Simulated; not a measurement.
# TmCl2, r2SCAN: a self-consistent calculation at fixed positions

Program: an electronic-structure code (development build), plane waves with its own PAW datasets. The cell is a known structure type with other elements put in, at an estimated volume. It was generated, and needn't be a real material.

## Input

Lengths are in Å, energies in eV and positions fractional. Keys for the starting density, mixing and convergence are left out.

```yaml
crystal:
  lattice:
    - [0.0, 3.2862953, 3.2862953]
    - [3.2862953, 0.0, 3.2862953]
    - [3.2862953, 3.2862953, 0.0]
  atoms:
    - { symbol: Tm, position: [0.0, 0.0, 0.0], spin: 2.0 }
    - { symbol: Cl, position: [0.25, 0.25, 0.25] }
    - { symbol: Cl, position: [0.75, 0.75, 0.75] }
kpoints:
  mp_grid: { grid: [5, 5, 5], shift: [0.0, 0.0, 0.0] }
magnetization:
  spin_polarized: true
scf:
  occupations: { method: fermi_dirac, width: 0.0836 }
hamiltonian:
  pseudopotentials: { kind: paw }
  xc: r2scan
basis:
  ecutwfc: 500
```

## Result

- Free energy: -15097.4117 eV per cell, -5032.4706 eV per atom (its zero depends on the PAW datasets)
- Energy extrapolated to zero smearing: -15097.4010 eV per cell
- Valence electrons: 37
- k-points at the start of the run: 10
- Spin: collinear
- Total spin moment of the cell: about 1.0 μB

Electrons near each atom are the smooth valence density's integral over a sphere (radii in Å: Tm 1.40, Cl 1.28). The spheres may overlap, only waves up to 11 Å⁻¹ are summed, and the values aren't ionic charges. The spin moments are the program's own, from other spheres that don't overlap.

| Atom | Electrons | Spin moment, μB |
|---|---|---|
| Tm 1 | 20.90 | 1.06 |
| Cl 2 | 6.32 | 0.00 |
| Cl 3 | 6.32 | 0.00 |

Long-wave Fourier components of the smooth valence density, as the integral over the cell of the density times exp(-iG·r), in electrons:

| h k l | d, Å | Re | Im |
|---|---|---|---|
| 0 0 1 | 3.795 | 17.8 | 0.00 |
| 0 1 0 | 3.795 | 17.8 | 0.00 |
| 1 0 0 | 3.795 | 17.8 | 0.00 |
| 1 1 1 | 3.795 | 17.8 | 0.00 |
| 0 1 1 | 3.286 | 8.66 | 0.00 |
| 1 0 1 | 3.286 | 8.66 | 0.00 |
| 1 1 0 | 3.286 | 8.66 | 0.00 |
| 0 1 -1 | 2.324 | 17.8 | 0.00 |
| 1 0 -1 | 2.324 | 17.8 | 0.00 |
| 1 1 2 | 2.324 | 17.8 | 0.00 |
| 1 2 1 | 2.324 | 17.8 | 0.00 |
| 1 -1 0 | 2.324 | 17.8 | 0.00 |
| 2 1 1 | 2.324 | 17.8 | 0.00 |
| 0 1 2 | 1.982 | 11.7 | 0.00 |

This state isn't known to be the ground state. An open f shell has many self-consistent states, and a run often ends in a higher one.
